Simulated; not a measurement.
# Eu2Si2K2S8, PBE: a self-consistent calculation at fixed positions

Program: an electronic-structure code (development build), plane waves with its own PAW datasets. The cell is strained, with displaced atoms. It was generated, and needn't be a real material.

## Input

Lengths are in Å, energies in eV and positions fractional. Keys for the starting density, mixing and convergence are left out.

```yaml
crystal:
  lattice:
    - [6.30658, 0.086768, 0.012262]
    - [0.088874, 6.607876, -0.014539]
    - [-2.558557, -0.053428, 7.959772]
  atoms:
    - { symbol: Eu, position: [0.251903, 0.227421, 0.43626] }
    - { symbol: Eu, position: [0.710286, 0.712805, 0.547895] }
    - { symbol: Si, position: [0.69291, 0.166704, 0.334137] }
    - { symbol: Si, position: [0.335007, 0.68563, 0.70152] }
    - { symbol: K, position: [0.27447, 0.229718, 0.943758] }
    - { symbol: K, position: [0.75689, 0.728192, 0.069599] }
    - { symbol: S, position: [0.501742, 0.968566, 0.712093] }
    - { symbol: S, position: [0.555887, 0.434317, 0.301821] }
    - { symbol: S, position: [0.501578, 0.451889, 0.728869] }
    - { symbol: S, position: [0.460114, 0.94827, 0.295212] }
    - { symbol: S, position: [0.899038, 0.224372, 0.159665] }
    - { symbol: S, position: [0.07297, 0.661885, 0.830658] }
    - { symbol: S, position: [0.080769, 0.659087, 0.431096] }
    - { symbol: S, position: [0.927938, 0.147838, 0.577246] }
kpoints:
  mp_grid: { grid: [3, 3, 3], shift: [0.0, 0.0, 0.5] }
magnetization:
  spin_polarized: false
scf:
  occupations: { method: fermi_dirac }
  lower_state_search: "off"
hamiltonian:
  pseudopotentials: { kind: paw }
  xc: pbe
basis:
  ecutwfc: 420
```

## Result

- Free energy: -29099.3714 eV per cell, -2078.5265 eV per atom (its zero depends on the PAW datasets)
- Energy extrapolated to zero smearing: -29098.5447 eV per cell
- Valence electrons: 108
- k-points at the start of the run: 14
- Spin: not polarised

Electrons near each atom are the smooth valence density's integral over a sphere (radii in Å: Eu 1.40, Si 1.40, K 1.40, S 1.32). The spheres may overlap, only waves up to 11 Å⁻¹ are summed, and the values aren't ionic charges.

| Atom | Electrons |
|---|---|
| Eu 1 | 14.77 |
| Eu 2 | 14.78 |
| Si 3 | 4.49 |
| Si 4 | 4.37 |
| K 5 | 7.84 |
| K 6 | 7.83 |
| S 7 | 5.45 |
| S 8 | 5.67 |
| S 9 | 5.74 |
| S 10 | 5.58 |
| S 11 | 5.35 |
| S 12 | 5.36 |
| S 13 | 5.32 |
| S 14 | 5.44 |

Long-wave Fourier components of the smooth valence density, as its integral over the cell times exp(-iG·r), in electrons:

| h k l | d, Å | Re | Im |
|---|---|---|---|
| 0 0 1 | 7.965 | -25.9 | -1.02 |
| 0 1 0 | 6.606 | -2.40 | -1.52 |
| 1 0 0 | 6.006 | -8.80 | 0.92 |
| 1 0 -1 | 5.701 | 1.42 | 1.63 |
| 0 1 -1 | 5.096 | 11.1 | 2.75 |
| 0 1 1 | 5.073 | -11.9 | -4.20 |
| 1 1 0 | 4.499 | -26.7 | -4.54 |
| 1 -1 0 | 4.391 | 24.6 | -2.01 |
| 1 1 -1 | 4.374 | 10.6 | 3.70 |
| 1 -1 -1 | 4.260 | -7.82 | -2.39 |
| 1 0 1 | 4.219 | 5.96 | -1.76 |
| 0 0 2 | 3.982 | 11.9 | 2.81 |
| 1 0 -2 | 3.912 | -15.2 | 1.20 |
| 1 1 1 | 3.580 | 3.73 | 5.58 |

This state isn't known to be the ground state.
